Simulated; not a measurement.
# ThTe, PBEsol: a self-consistent calculation at fixed positions

Program: an electronic-structure code (development build), plane waves with its own PAW datasets. The cell matches entry 1527468 of the Crystallography Open Database, at 0.997 times its volume per atom.

## Input

Lengths are in Å, energies in eV and positions fractional. Keys for the starting density, mixing and convergence are left out.

```yaml
crystal:
  lattice:
    - [3.820721, 0.0, 0.0]
    - [0.0, 3.820721, 0.0]
    - [0.0, 0.0, 3.820721]
  atoms:
    - { symbol: Th, position: [0.0, 0.0, 0.0] }
    - { symbol: Te, position: [0.5, 0.5, 0.5] }
kpoints:
  mp_grid: { grid: [5, 5, 5], shift: [0.0, 0.0, 0.0] }
magnetization:
  spin_polarized: false
scf:
  occupations: { method: fermi_dirac }
  lower_state_search: "off"
hamiltonian:
  pseudopotentials: { kind: paw }
  xc: pbesol
basis:
  ecutwfc: 420
```

## Result

- Free energy: -19959.9306 eV per cell, -9979.9653 eV per atom (its zero depends on the PAW datasets)
- Energy extrapolated to zero smearing: -19959.8990 eV per cell
- Valence electrons: 28
- k-points at the start of the run: 10
- Spin: not polarised

Electrons near each atom are the smooth valence density's integral over a sphere (radii in Å: Th 1.40, Te 1.40). The spheres may overlap, only waves up to 11 Å⁻¹ are summed, and the values aren't ionic charges.

| Atom | Electrons |
|---|---|
| Th 1 | 8.57 |
| Te 2 | 14.25 |

Long-wave Fourier components of the smooth valence density, as its integral over the cell times exp(-iG·r), in electrons:

| h k l | d, Å | Re | Im |
|---|---|---|---|
| 0 0 1 | 3.821 | -5.53 | 0.00 |
| 0 1 0 | 3.821 | -5.53 | 0.00 |
| 1 0 0 | 3.821 | -5.53 | 0.00 |
| 0 1 1 | 2.702 | 11.4 | 0.00 |
| 0 1 -1 | 2.702 | 11.4 | 0.00 |
| 1 0 1 | 2.702 | 11.4 | 0.00 |
| 1 0 -1 | 2.702 | 11.4 | 0.00 |
| 1 1 0 | 2.702 | 11.4 | 0.00 |
| 1 -1 0 | 2.702 | 11.4 | 0.00 |
| 1 1 1 | 2.206 | -5.25 | 0.00 |
| 1 1 -1 | 2.206 | -5.25 | 0.00 |
| 1 -1 1 | 2.206 | -5.25 | 0.00 |
| 1 -1 -1 | 2.206 | -5.25 | 0.00 |
| 0 0 2 | 1.910 | 6.48 | 0.00 |

This state isn't known to be the ground state.
